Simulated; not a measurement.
# Nd2Ni2Mg10, PBE: a self-consistent calculation at fixed positions

Program: an electronic-structure code (development build), plane waves with its own PAW datasets. The cell is strained, with displaced atoms. It was generated, and needn't be a real material.

## Input

Lengths are in Å, energies in eV and positions fractional. Keys for the starting density, mixing and convergence are left out.

```yaml
crystal:
  lattice:
    - [4.548064, -0.087513, 0.022775]
    - [2.371536, -5.059442, 0.04872]
    - [-0.070081, 0.103106, -14.061841]
  atoms:
    - { symbol: Nd, position: [0.642934, 0.785577, 0.743797] }
    - { symbol: Nd, position: [0.350074, 0.229748, 0.242018] }
    - { symbol: Ni, position: [0.284933, 0.307161, 0.748457] }
    - { symbol: Ni, position: [0.710149, 0.63028, 0.269743] }
    - { symbol: Mg, position: [0.907248, 0.216974, 0.867355] }
    - { symbol: Mg, position: [0.115714, 0.774099, 0.359576] }
    - { symbol: Mg, position: [0.089005, 0.857251, 0.143051] }
    - { symbol: Mg, position: [0.874513, 0.196778, 0.650532] }
    - { symbol: Mg, position: [0.221858, 0.566116, 0.920671] }
    - { symbol: Mg, position: [0.811925, 0.422898, 0.433216] }
    - { symbol: Mg, position: [0.792282, 0.415666, 0.082707] }
    - { symbol: Mg, position: [0.254369, 0.537709, 0.563324] }
    - { symbol: Mg, position: [0.488382, 0.02991, 0.004075] }
    - { symbol: Mg, position: [0.492004, 0.00821, 0.493897] }
kpoints:
  mp_grid: { grid: [5, 4, 2], shift: [0.0, 0.0, 0.0] }
magnetization:
  spin_polarized: false
scf:
  occupations: { method: fermi_dirac }
  lower_state_search: "off"
hamiltonian:
  pseudopotentials: { kind: paw }
  xc: pbe
basis:
  ecutwfc: 420
```

## Result

- Free energy: -45577.0935 eV per cell, -3255.5067 eV per atom (its zero depends on the PAW datasets)
- Energy extrapolated to zero smearing: -45576.3687 eV per cell
- Valence electrons: 164
- k-points at the start of the run: 22
- Spin: not polarised

Electrons near each atom are the smooth valence density's integral over a sphere (radii in Å: Nd 1.40, Ni 1.38, Mg 1.40). The spheres may overlap, only waves up to 11 Å⁻¹ are summed, and the values aren't ionic charges.

| Atom | Electrons |
|---|---|
| Nd 1 | 11.56 |
| Nd 2 | 11.55 |
| Ni 3 | 17.52 |
| Ni 4 | 17.46 |
| Mg 5 | 8.97 |
| Mg 6 | 8.99 |
| Mg 7 | 8.93 |
| Mg 8 | 8.99 |
| Mg 9 | 8.90 |
| Mg 10 | 9.00 |
| Mg 11 | 8.92 |
| Mg 12 | 8.92 |
| Mg 13 | 8.87 |
| Mg 14 | 8.87 |

Long-wave Fourier components of the smooth valence density, as its integral over the cell times exp(-iG·r), in electrons:

| h k l | d, Å | Re | Im |
|---|---|---|---|
| 0 0 1 | 14.060 | -2.36 | -0.90 |
| 0 0 2 | 7.030 | -24.4 | 2.52 |
| 0 1 0 | 5.013 | -16.2 | -9.79 |
| 0 1 -1 | 4.743 | -20.5 | -8.25 |
| 0 1 1 | 4.700 | 29.7 | -0.49 |
| 0 0 3 | 4.687 | 2.11 | -3.01 |
| 1 1 0 | 4.201 | -19.8 | -4.83 |
| 0 1 -2 | 4.109 | 14.8 | 7.53 |
| 1 0 0 | 4.081 | -2.35 | -1.57 |
| 0 1 2 | 4.054 | 1.81 | -6.56 |
| 1 1 -1 | 4.042 | 16.3 | 4.30 |
| 1 1 1 | 4.009 | -11.6 | -4.87 |
| 1 0 -1 | 3.922 | -11.7 | -0.25 |
| 1 0 1 | 3.916 | 16.8 | -3.18 |

This state isn't known to be the ground state.
